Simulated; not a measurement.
# Mg4O4H4F4, PBE: a self-consistent calculation at fixed positions

Program: an electronic-structure code (development build), plane waves with its own PAW datasets. The cell is strained, with displaced atoms. It was generated, and needn't be a real material.

## Input

Lengths are in Å, energies in eV and positions fractional. Keys for the starting density, mixing and convergence are left out.

```yaml
crystal:
  lattice:
    - [10.199917, -0.013364, 0.012763]
    - [-0.004053, 3.09834, -0.028303]
    - [0.005891, -0.043077, 4.748721]
  atoms:
    - { symbol: Mg, position: [0.11983, 0.722687, 0.493666] }
    - { symbol: Mg, position: [0.3647, 0.270918, 0.980293] }
    - { symbol: Mg, position: [0.628764, 0.712815, 0.983034] }
    - { symbol: Mg, position: [0.863109, 0.256037, 0.476704] }
    - { symbol: O, position: [0.464419, 0.73905, 0.78561] }
    - { symbol: O, position: [0.046941, 0.277781, 0.278395] }
    - { symbol: O, position: [0.954692, 0.756903, 0.728286] }
    - { symbol: O, position: [0.542559, 0.244765, 0.229812] }
    - { symbol: H, position: [0.920949, 0.745088, 0.930718] }
    - { symbol: H, position: [0.585072, 0.217463, 0.427913] }
    - { symbol: H, position: [0.422335, 0.780818, 0.60342] }
    - { symbol: H, position: [0.074814, 0.270691, 0.085832] }
    - { symbol: F, position: [0.209733, 0.245722, 0.743821] }
    - { symbol: F, position: [0.285332, 0.739198, 0.256863] }
    - { symbol: F, position: [0.710791, 0.238636, 0.768614] }
    - { symbol: F, position: [0.799645, 0.747909, 0.241751] }
kpoints:
  mp_grid: { grid: [2, 6, 4], shift: [0.0, 0.5, 0.5] }
magnetization:
  spin_polarized: false
scf:
  occupations: { method: fermi_dirac }
  lower_state_search: "off"
hamiltonian:
  pseudopotentials: { kind: paw }
  xc: pbe
basis:
  ecutwfc: 420
```

## Result

- Free energy: -13278.4984 eV per cell, -829.9062 eV per atom (its zero depends on the PAW datasets)
- Energy extrapolated to zero smearing: -13278.4984 eV per cell
- Valence electrons: 96
- k-points at the start of the run: 24
- Spin: not polarised

Electrons near each atom are the smooth valence density's integral over a sphere (radii in Å: Mg 1.40, O 0.95, H 0.66, F 0.96). The spheres may overlap, only waves up to 11 Å⁻¹ are summed, and the values aren't ionic charges.

| Atom | Electrons |
|---|---|
| Mg 1 | 9.84 |
| Mg 2 | 9.55 |
| Mg 3 | 9.73 |
| Mg 4 | 9.52 |
| O 5 | 5.94 |
| O 6 | 5.96 |
| O 7 | 5.85 |
| O 8 | 5.82 |
| H 9 | 0.92 |
| H 10 | 0.88 |
| H 11 | 1.02 |
| H 12 | 1.07 |
| F 13 | 6.75 |
| F 14 | 6.74 |
| F 15 | 6.76 |
| F 16 | 6.76 |

Long-wave Fourier components of the smooth valence density, as its integral over the cell times exp(-iG·r), in electrons:

| h k l | d, Å | Re | Im |
|---|---|---|---|
| 1 0 0 | 10.200 | 0.83 | 0.51 |
| 2 0 0 | 5.100 | -3.88 | -0.34 |
| 0 0 1 | 4.748 | 0.78 | 0.29 |
| 1 0 1 | 4.309 | -23.2 | -2.01 |
| 1 0 -1 | 4.301 | -23.6 | 3.54 |
| 2 0 1 | 3.479 | 0.41 | 0.31 |
| 2 0 -1 | 3.471 | -2.08 | 0.29 |
| 3 0 0 | 3.400 | -1.24 | 0.45 |
| 0 1 0 | 3.098 | -4.71 | -0.16 |
| 1 -1 0 | 2.966 | 0.39 | 0.34 |
| 1 1 0 | 2.962 | -0.32 | 1.87 |
| 3 0 1 | 2.768 | 19.8 | 4.19 |
| 3 0 -1 | 2.761 | 18.6 | -1.53 |
| 2 -1 0 | 2.651 | -6.82 | -1.01 |

This state isn't known to be the ground state.
